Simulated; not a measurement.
# Sb2Mn4O7, r2SCAN: a self-consistent calculation at fixed positions

Program: an electronic-structure code (development build), plane waves with its own PAW datasets. The cell is a crystal's, with a point defect. It was generated, and needn't be a real material.

## Input

Lengths are in Å, energies in eV and positions fractional. Keys for the starting density, mixing and convergence are left out.

```yaml
crystal:
  lattice:
    - [-0.017344, 5.85974, 0.025473]
    - [5.853637, -0.017344, 0.006242]
    - [2.913109, 2.90064, -4.73997]
  atoms:
    - { symbol: Sb, position: [0.003098, 0.000489, 0.009208] }
    - { symbol: Sb, position: [0.735049, 0.25499, 0.514263] }
    - { symbol: Mn, position: [0.842956, 0.634623, 0.739314] }
    - { symbol: Mn, position: [0.327606, 0.610553, 0.264758] }
    - { symbol: Mn, position: [0.383868, 0.641496, 0.746373] }
    - { symbol: Mn, position: [0.389871, 0.135137, 0.225555] }
    - { symbol: O, position: [0.640435, 0.393921, 0.197971] }
    - { symbol: O, position: [0.144499, 0.400517, 0.725575] }
    - { symbol: O, position: [0.153844, 0.367736, 0.241089] }
    - { symbol: O, position: [0.136521, 0.880509, 0.707217] }
    - { symbol: O, position: [0.128484, 0.839901, 0.283038] }
    - { symbol: O, position: [0.630211, 0.397075, 0.757172] }
    - { symbol: O, position: [0.578438, 0.849714, 0.262331] }
kpoints:
  mp_grid: { grid: [4, 4, 4], shift: [0.0, 0.5, 0.5] }
magnetization:
  spin_polarized: false
scf:
  occupations: { method: gaussian, width: 0.1258 }
  lower_state_search: "off"
hamiltonian:
  pseudopotentials: { kind: paw }
  xc: r2scan
basis:
  ecutwfc: 500
```

## Result

- Free energy: -32583.8331 eV per cell, -2506.4487 eV per atom (its zero depends on the PAW datasets)
- Energy extrapolated to zero smearing: -32583.7431 eV per cell
- Valence electrons: 132
- k-points at the start of the run: 32
- Spin: not polarised

Electrons near each atom are the smooth valence density's integral over a sphere (radii in Å: Sb 1.40, Mn 1.40, O 0.95). The spheres may overlap, only waves up to 11 Å⁻¹ are summed, and the values aren't ionic charges.

| Atom | Electrons |
|---|---|
| Sb 1 | 13.26 |
| Sb 2 | 13.25 |
| Mn 3 | 14.81 |
| Mn 4 | 15.27 |
| Mn 5 | 14.45 |
| Mn 6 | 14.83 |
| O 7 | 5.68 |
| O 8 | 5.69 |
| O 9 | 5.76 |
| O 10 | 5.67 |
| O 11 | 5.82 |
| O 12 | 5.86 |
| O 13 | 5.70 |

Long-wave Fourier components of the smooth valence density, as its integral over the cell times exp(-iG·r), in electrons:

| h k l | d, Å | Re | Im |
|---|---|---|---|
| 1 0 0 | 5.008 | -5.99 | -11.8 |
| 0 1 0 | 4.990 | -13.0 | 5.29 |
| 0 1 1 | 4.980 | -3.34 | -13.5 |
| 1 0 1 | 4.970 | -11.3 | 7.72 |
| 0 0 1 | 4.756 | -1.85 | -4.56 |
| 1 -1 0 | 4.154 | -0.66 | -6.40 |
| 1 1 1 | 4.129 | 6.36 | 4.60 |
| 1 -1 -1 | 3.135 | 14.2 | -5.66 |
| 1 1 0 | 3.130 | 22.2 | 1.42 |
| 1 -1 1 | 3.121 | 22.5 | 2.60 |
| 1 1 2 | 3.106 | 14.0 | 0.94 |
| 2 0 1 | 2.930 | 13.6 | 0.28 |
| 0 2 1 | 2.927 | 21.3 | -1.04 |
| 1 0 -1 | 2.799 | 21.3 | -19.1 |

This state isn't known to be the ground state.
